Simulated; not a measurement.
# Cu2H2, PBE: a self-consistent calculation at fixed positions

Program: an electronic-structure code (development build), plane waves with its own PAW datasets. The cell is strained, with displaced atoms. It was generated, and needn't be a real material.

## Input

Lengths are in Å, energies in eV and positions fractional. Keys for the starting density, mixing and convergence are left out.

```yaml
crystal:
  lattice:
    - [1.451987, 2.566001, -0.021519]
    - [-1.472135, 2.577633, -0.00161]
    - [-0.031751, -0.021297, 4.714646]
  atoms:
    - { symbol: Cu, position: [0.308906, 0.367071, 0.001606] }
    - { symbol: Cu, position: [0.694774, 0.64849, 0.485668] }
    - { symbol: H, position: [0.304751, 0.408505, 0.385058] }
    - { symbol: H, position: [0.670358, 0.704765, 0.897579] }
kpoints:
  mp_grid: { grid: [7, 7, 4], shift: [0.0, 0.5, 0.5] }
magnetization:
  spin_polarized: false
scf:
  occupations: { method: methfessel_paxton, width: 0.1693 }
  lower_state_search: "off"
hamiltonian:
  pseudopotentials: { kind: paw }
  xc: pbe
basis:
  ecutwfc: 420
```

## Result

- Free energy: -13281.3773 eV per cell, -3320.3443 eV per atom (its zero depends on the PAW datasets)
- Energy extrapolated to zero smearing: -13281.3773 eV per cell
- Valence electrons: 40
- k-points at the start of the run: 98
- Spin: not polarised

Electrons near each atom are the smooth valence density's integral over a sphere (radii in Å: Cu 1.40, H 0.66). The spheres may overlap, only waves up to 11 Å⁻¹ are summed, and the values aren't ionic charges.

| Atom | Electrons |
|---|---|
| Cu 1 | 18.53 |
| Cu 2 | 18.51 |
| H 3 | 0.72 |
| H 4 | 0.70 |

Long-wave Fourier components of the smooth valence density, as the integral over the cell of the density times exp(-iG·r), in electrons:

| h k l | d, Å | Re | Im |
|---|---|---|---|
| 0 0 1 | 4.714 | 0.11 | -1.74 |
| 1 1 0 | 2.572 | -14.0 | 0.97 |
| 0 1 0 | 2.551 | -17.6 | 1.07 |
| 1 0 0 | 2.533 | -9.78 | 0.07 |
| 0 0 2 | 2.357 | 25.5 | 3.09 |
| 1 1 -1 | 2.266 | 1.34 | 20.3 |
| 0 1 1 | 2.250 | -0.40 | -17.5 |
| 1 1 1 | 2.249 | 0.77 | 21.2 |
| 1 0 -1 | 2.247 | -0.71 | -22.8 |
| 0 1 -1 | 2.236 | -1.07 | -19.4 |
| 1 0 1 | 2.216 | 0.01 | -21.8 |
| 1 1 -2 | 1.746 | -11.8 | 1.94 |
| 1 0 -2 | 1.740 | -5.24 | 0.78 |
| 0 1 2 | 1.738 | -14.5 | -0.75 |

This state isn't known to be the ground state.
